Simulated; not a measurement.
# Ir3PrB2, r2SCAN: a self-consistent calculation at fixed positions

Program: an electronic-structure code (development build), plane waves with its own PAW datasets. The cell is a known structure type with other elements put in, at an estimated volume. It was generated, and needn't be a real material.

## Input

Lengths are in Å, energies in eV and positions fractional. Keys for the starting density, mixing and convergence are left out.

```yaml
crystal:
  lattice:
    - [2.752769, 4.767932, 0.0]
    - [-2.752769, 4.767932, 0.0]
    - [0.0, 0.0, 3.130324]
  atoms:
    - { symbol: Ir, position: [0.5, 0.5, 0.5] }
    - { symbol: Ir, position: [0.5, 0.0, 0.5] }
    - { symbol: Ir, position: [0.0, 0.5, 0.5] }
    - { symbol: Pr, position: [0.0, 0.0, 0.0] }
    - { symbol: B, position: [0.3333, 0.3334, 0.0] }
    - { symbol: B, position: [0.6666, 0.6667, 0.0] }
kpoints:
  mp_grid: { grid: [4, 4, 6], shift: [0.0, 0.0, 0.0] }
magnetization:
  spin_polarized: false
scf:
  occupations: { method: fermi_dirac, width: 0.0121 }
  lower_state_search: standard
hamiltonian:
  pseudopotentials: { kind: paw }
  xc: r2scan
basis:
  ecutwfc: 500
```

## Result

- Free energy: -43111.0927 eV per cell, -7185.1821 eV per atom (its zero depends on the PAW datasets)
- Energy extrapolated to zero smearing: -43111.0877 eV per cell
- Valence electrons: 70
- k-points at the start of the run: 28
- Spin: not polarised

Electrons near each atom are the smooth valence density's integral over a sphere (radii in Å: Ir 1.40, Pr 1.40, B 1.15). The spheres may overlap, only waves up to 11 Å⁻¹ are summed, and the values aren't ionic charges.

| Atom | Electrons |
|---|---|
| Ir 1 | 16.33 |
| Ir 2 | 16.33 |
| Ir 3 | 16.33 |
| Pr 4 | 10.50 |
| B 5 | 3.11 |
| B 6 | 3.11 |

Long-wave Fourier components of the smooth valence density, as the integral over the cell of the density times exp(-iG·r), in electrons:

| h k l | d, Å | Re | Im |
|---|---|---|---|
| 0 1 0 | 4.768 | -6.79 | 0.00 |
| 1 0 0 | 4.768 | -6.79 | 0.00 |
| 1 1 0 | 4.768 | -6.79 | 0.00 |
| 0 0 1 | 3.130 | -22.3 | 0.00 |
| 1 -1 0 | 2.753 | -2.15 | 0.00 |
| 1 2 0 | 2.753 | -2.15 | 0.00 |
| 2 1 0 | 2.753 | -2.15 | 0.00 |
| 0 1 1 | 2.617 | 11.9 | 0.00 |
| 0 1 -1 | 2.617 | 11.9 | 0.00 |
| 1 0 1 | 2.617 | 11.9 | 0.00 |
| 1 0 -1 | 2.617 | 11.9 | 0.00 |
| 1 1 1 | 2.617 | 11.9 | 0.00 |
| 1 1 -1 | 2.617 | 11.9 | 0.00 |
| 0 2 0 | 2.384 | 25.5 | 0.00 |

This state isn't known to be the ground state. Spin polarisation was switched off, and a magnetic state may lie much lower.
